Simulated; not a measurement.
# NaCrS2, PBE with spin-orbit coupling: a self-consistent calculation at fixed positions

Program: an electronic-structure code (development build), plane waves with its own PAW datasets. The cell is strained, with displaced atoms. It was generated, and needn't be a real material.

## Input

Lengths are in Å, energies in eV and positions fractional. Keys for the starting density, mixing and convergence are left out.

```yaml
crystal:
  lattice:
    - [1.905466, 3.136755, -0.006204]
    - [-1.773943, 3.06082, -0.002208]
    - [-0.051147, -2.074733, 6.58117]
  atoms:
    - { symbol: Na, position: [0.501488, 0.501441, 0.482621] }
    - { symbol: Cr, position: [0.035252, 0.055906, 0.037064], spin: 3, spin_axis: [0.32333, 0.94074, 0.10228] }
    - { symbol: S, position: [0.187705, 0.316575, 0.780525] }
    - { symbol: S, position: [0.691507, 0.742989, 0.202668] }
kpoints:
  mp_grid: { grid: [6, 6, 3], shift: [0.5, 0.0, 0.0] }
magnetization:
  noncollinear: true
  spin_orbit: true
scf:
  occupations: { method: fermi_dirac, width: 0.0419 }
hamiltonian:
  pseudopotentials: { kind: paw_fr }
  xc: pbe
basis:
  ecutwfc: 420
```

## Result

- Free energy: -6671.3741 eV per cell, -1667.8435 eV per atom (its zero depends on the PAW datasets)
- Energy extrapolated to zero smearing: -6671.3739 eV per cell
- Valence electrons: 35
- k-points at the start of the run: 108
- Spin: spinor wavefunctions
- Total spin moment of the cell: about (0.2, 2.3, 2.0) μB

Electrons near each atom are the smooth valence density's integral over a sphere (radii in Å: Na 1.40, Cr 1.40, S 1.32). The spheres may overlap, only waves up to 11 Å⁻¹ are summed, and the values aren't ionic charges. The spin moments are the program's own, under a smooth weight round each atom that overlaps its neighbours', so an atom can show some of a neighbour's spin and they needn't add up to the total.

| Atom | Electrons | Spin moment (x, y, z), μB |
|---|---|---|
| Na 1 | 8.34 | 0.00, 0.00, 0.00 |
| Cr 2 | 13.27 | 0.17, 1.99, 1.73 |
| S 3 | 5.25 | 0.00, -0.03, -0.02 |
| S 4 | 5.54 | 0.01, 0.06, 0.05 |

Long-wave Fourier components of the smooth valence density, as the integral over the cell of the density times exp(-iG·r), in electrons:

| h k l | d, Å | Re | Im |
|---|---|---|---|
| 0 0 1 | 6.578 | 6.60 | -3.60 |
| 0 0 2 | 3.289 | 10.1 | -3.51 |
| 1 0 0 | 3.178 | 2.66 | -1.99 |
| 0 1 0 | 3.068 | 0.93 | -2.93 |
| 1 0 -1 | 3.065 | 11.1 | -2.45 |
| 1 1 -1 | 3.061 | 2.10 | -2.34 |
| 0 1 -1 | 2.962 | 10.7 | -0.64 |
| 1 1 0 | 2.952 | 9.38 | -6.16 |
| 1 0 1 | 2.693 | 17.9 | -1.49 |
| 0 1 1 | 2.629 | 16.9 | -4.55 |
| 1 1 -2 | 2.626 | 18.4 | -2.04 |
| 1 0 -2 | 2.500 | 0.35 | 2.84 |
| 0 1 -2 | 2.440 | 1.27 | 2.51 |
| 1 1 1 | 2.433 | -1.97 | -6.71 |

This state isn't known to be the ground state.
